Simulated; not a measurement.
# C2OH4, HSE06: a self-consistent calculation at fixed positions

Program: an electronic-structure code (development build), plane waves with its own PAW datasets. The system is an isolated atom, molecule or cluster in a periodic box.

## Input

Lengths are in Å, energies in eV and positions fractional. Keys for the starting density, mixing and convergence are left out.

```yaml
crystal:
  lattice:
    - [10.878045, 0.0, 0.0]
    - [0.0, 11.270597, 0.0]
    - [0.0, 0.0, 10.243072]
  atoms:
    - { symbol: C, position: [0.474065882, 0.579309473, 0.487073049], spin: -1.0 }
    - { symbol: C, position: [0.462989754, 0.45699138, 0.422268159], spin: 1.0 }
    - { symbol: O, position: [0.583984543, 0.408854855, 0.410184163] }
    - { symbol: H, position: [0.474135049, 0.565388843, 0.589815837] }
    - { symbol: H, position: [0.401523777, 0.635856853, 0.454232055] }
    - { symbol: H, position: [0.408459027, 0.39949334, 0.473533681] }
    - { symbol: H, position: [0.598476223, 0.364143147, 0.492506794] }
kpoints:
  mp_grid: { grid: [1, 1, 1], shift: [0, 0, 0] }
magnetization:
  spin_polarized: true
scf:
  occupations: { method: fermi_dirac, width: 0.0184 }
hamiltonian:
  pseudopotentials: { kind: paw }
  xc: hse06
basis:
  ecutwfc: 420
```

## Result

- Free energy: -1128.2352 eV per cell, -161.1765 eV per atom (its zero depends on the PAW datasets)
- Valence electrons: 18
- k-points at the start of the run: 1
- Spin: collinear
- Total spin moment of the cell: about 0.0 μB

Electrons near each atom are the smooth valence density's integral over a sphere (radii in Å: C 1.06, O 0.95, H 0.66). The spheres may overlap, only waves up to 11 Å⁻¹ are summed, and the values aren't ionic charges. The spin moments are the program's own, from other spheres that don't overlap.

| Atom | Electrons | Spin moment, μB |
|---|---|---|
| C 1 | 4.26 | -0.17 |
| C 2 | 4.44 | 0.16 |
| O 3 | 5.93 | 0.01 |
| H 4 | 0.90 | 0.01 |
| H 5 | 0.90 | 0.01 |
| H 6 | 0.97 | -0.01 |
| H 7 | 0.99 | 0.01 |

Long-wave Fourier components of the smooth valence density, as its integral over the cell times exp(-iG·r), in electrons:

| h k l | d, Å | Re | Im |
|---|---|---|---|
| 0 1 0 | 11.271 | -15.0 | -2.49 |
| 1 0 0 | 10.878 | -15.9 | 0.87 |
| 0 0 1 | 10.243 | -15.6 | -5.40 |
| 1 1 0 | 7.827 | 15.4 | 1.31 |
| 1 -1 0 | 7.827 | 11.1 | -2.55 |
| 0 1 1 | 7.580 | 10.8 | 6.37 |
| 0 1 -1 | 7.580 | 15.2 | -2.63 |
| 1 0 1 | 7.457 | 14.9 | 4.08 |
| 1 0 -1 | 7.457 | 12.8 | -5.18 |
| 1 1 1 | 6.219 | -12.3 | -5.75 |
| 1 1 -1 | 6.219 | -14.4 | 3.66 |
| 1 -1 1 | 6.219 | -12.4 | -1.26 |
| 1 -1 -1 | 6.219 | -6.94 | 4.84 |
| 0 2 0 | 5.635 | 7.74 | 4.00 |

This state isn't known to be the ground state.
